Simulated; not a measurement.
# O2Sm2, r2SCAN: a self-consistent calculation at fixed positions

Program: an electronic-structure code (development build), plane waves with its own PAW datasets. The cell is a slab in vacuum. It was generated, and needn't be a real material.

## Input

Lengths are in Å, energies in eV and positions fractional. Keys for the starting density, mixing and convergence are left out.

```yaml
crystal:
  lattice:
    - [3.489363, 0.0, 0.0]
    - [1.763516, -3.008372, 0.0]
    - [0.0, 0.0, 21.27638173]
  atoms:
    - { symbol: O, position: [0.747065, 0.712124, 0.4681346] }
    - { symbol: O, position: [0.050316, 0.041967, 0.60049598] }
    - { symbol: Sm, position: [0.081345, 0.065452, 0.39950402] }
    - { symbol: Sm, position: [0.395532, 0.376243, 0.52907658] }
kpoints:
  mp_grid: { grid: [6, 6, 1], shift: [0.0, 0.5, 0.0] }
magnetization:
  spin_polarized: false
scf:
  occupations: { method: fermi_dirac }
hamiltonian:
  pseudopotentials: { kind: paw }
  xc: r2scan
efield:
  axis: 3
  dipole_correction: true
basis:
  ecutwfc: 500
```

## Result

- Free energy: -17646.1981 eV per cell, -4411.5495 eV per atom (its zero depends on the PAW datasets)
- Energy extrapolated to zero smearing: -17646.0496 eV per cell
- Valence electrons: 44
- k-points at the start of the run: 18
- Spin: not polarised

Electrons near each atom are the smooth valence density's integral over a sphere (radii in Å: O 0.95, Sm 1.40). The spheres may overlap, only waves up to 11 Å⁻¹ are summed, and the values aren't ionic charges.

| Atom | Electrons |
|---|---|
| O 1 | 5.73 |
| O 2 | 5.44 |
| Sm 3 | 13.82 |
| Sm 4 | 13.74 |

Long-wave Fourier components of the smooth valence density, as its integral over the cell times exp(-iG·r), in electrons:

| h k l | d, Å | Re | Im |
|---|---|---|---|
| 0 0 1 | 21.276 | -38.8 | -4.02 |
| 0 0 2 | 10.638 | 25.7 | 5.55 |
| 0 0 3 | 7.092 | -10.3 | -3.79 |
| 0 0 4 | 5.319 | -1.66 | -0.18 |
| 0 0 5 | 4.255 | 6.91 | 4.48 |
| 0 0 6 | 3.546 | -5.65 | -7.42 |
| 0 0 7 | 3.039 | 0.57 | 8.21 |
| 1 1 0 | 3.027 | 5.83 | -1.91 |
| 1 0 0 | 3.010 | 4.87 | -6.40 |
| 0 1 0 | 3.008 | 5.04 | -6.31 |
| 1 1 1 | 2.997 | -8.49 | 0.46 |
| 1 1 -1 | 2.997 | 0.22 | 0.02 |
| 1 0 1 | 2.981 | -2.53 | 2.16 |
| 1 0 -1 | 2.981 | -2.89 | 8.39 |

This state isn't known to be the ground state.
